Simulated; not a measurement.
# Nb4Hf6Ga6, r2SCAN: a self-consistent calculation at fixed positions

Program: an electronic-structure code (development build), plane waves with its own PAW datasets. The cell is strained, with displaced atoms. It was generated, and needn't be a real material.

## Input

Lengths are in Å, energies in eV and positions fractional. Keys for the starting density, mixing and convergence are left out.

```yaml
crystal:
  lattice:
    - [4.049464, 6.930368, -0.014812]
    - [-4.054824, 6.933463, -0.001235]
    - [-0.009387, -0.006405, 5.584667]
  atoms:
    - { symbol: Nb, position: [0.343239, 0.337204, 0.023992] }
    - { symbol: Nb, position: [0.666286, 0.673866, 0.480682] }
    - { symbol: Nb, position: [0.644453, 0.69009, 0.000785] }
    - { symbol: Nb, position: [0.329784, 0.33273, 0.502596] }
    - { symbol: Hf, position: [0.221517, 0.771559, 0.235083] }
    - { symbol: Hf, position: [0.255271, 0.988507, 0.758969] }
    - { symbol: Hf, position: [0.986193, 0.251029, 0.288324] }
    - { symbol: Hf, position: [0.748264, 0.242754, 0.763293] }
    - { symbol: Hf, position: [0.744571, 0.010432, 0.259162] }
    - { symbol: Hf, position: [0.999104, 0.764369, 0.730609] }
    - { symbol: Ga, position: [0.621588, 0.367525, 0.256656] }
    - { symbol: Ga, position: [0.609171, 0.004232, 0.767619] }
    - { symbol: Ga, position: [0.996279, 0.623933, 0.257774] }
    - { symbol: Ga, position: [0.38583, 0.613943, 0.732656] }
    - { symbol: Ga, position: [0.412075, 0.975119, 0.246086] }
    - { symbol: Ga, position: [0.012879, 0.376244, 0.783985] }
kpoints:
  mp_grid: { grid: [3, 3, 3], shift: [0.0, 0.5, 0.5] }
magnetization:
  spin_polarized: false
scf:
  occupations: { method: fermi_dirac }
  lower_state_search: "off"
hamiltonian:
  pseudopotentials: { kind: paw }
  xc: r2scan
basis:
  ecutwfc: 500
```

## Result

- Free energy: -135400.8289 eV per cell, -8462.5518 eV per atom (its zero depends on the PAW datasets)
- Energy extrapolated to zero smearing: -135400.6951 eV per cell
- Valence electrons: 286
- k-points at the start of the run: 14
- Spin: not polarised

Electrons near each atom are the smooth valence density's integral over a sphere (radii in Å: Nb 1.40, Hf 1.40, Ga 1.40). The spheres may overlap, only waves up to 11 Å⁻¹ are summed, and the values aren't ionic charges.

| Atom | Electrons |
|---|---|
| Nb 1 | 11.22 |
| Nb 2 | 11.26 |
| Nb 3 | 11.29 |
| Nb 4 | 11.20 |
| Hf 5 | 23.84 |
| Hf 6 | 23.83 |
| Hf 7 | 23.81 |
| Hf 8 | 23.82 |
| Hf 9 | 23.90 |
| Hf 10 | 23.81 |
| Ga 11 | 12.47 |
| Ga 12 | 12.43 |
| Ga 13 | 12.37 |
| Ga 14 | 12.36 |
| Ga 15 | 12.46 |
| Ga 16 | 12.25 |

Long-wave Fourier components of the smooth valence density, as its integral over the cell times exp(-iG·r), in electrons:

| h k l | d, Å | Re | Im |
|---|---|---|---|
| 0 1 0 | 6.999 | 22.5 | 1.54 |
| 1 0 0 | 6.994 | 12.2 | 2.97 |
| 1 1 0 | 6.932 | 18.4 | 4.39 |
| 0 0 1 | 5.585 | -2.53 | -2.63 |
| 1 0 -1 | 4.373 | -12.4 | -0.54 |
| 0 1 1 | 4.369 | 1.66 | 1.84 |
| 0 1 -1 | 4.362 | 2.71 | 0.40 |
| 1 0 1 | 4.356 | -1.88 | -4.11 |
| 1 1 -1 | 4.354 | -1.35 | -2.10 |
| 1 1 1 | 4.344 | 1.78 | 0.41 |
| 1 -1 0 | 4.052 | -39.8 | -0.10 |
| 1 2 0 | 4.016 | -24.5 | -3.09 |
| 2 1 0 | 4.013 | -24.7 | 0.86 |
| 0 2 0 | 3.499 | -35.5 | 11.9 |

This state isn't known to be the ground state.
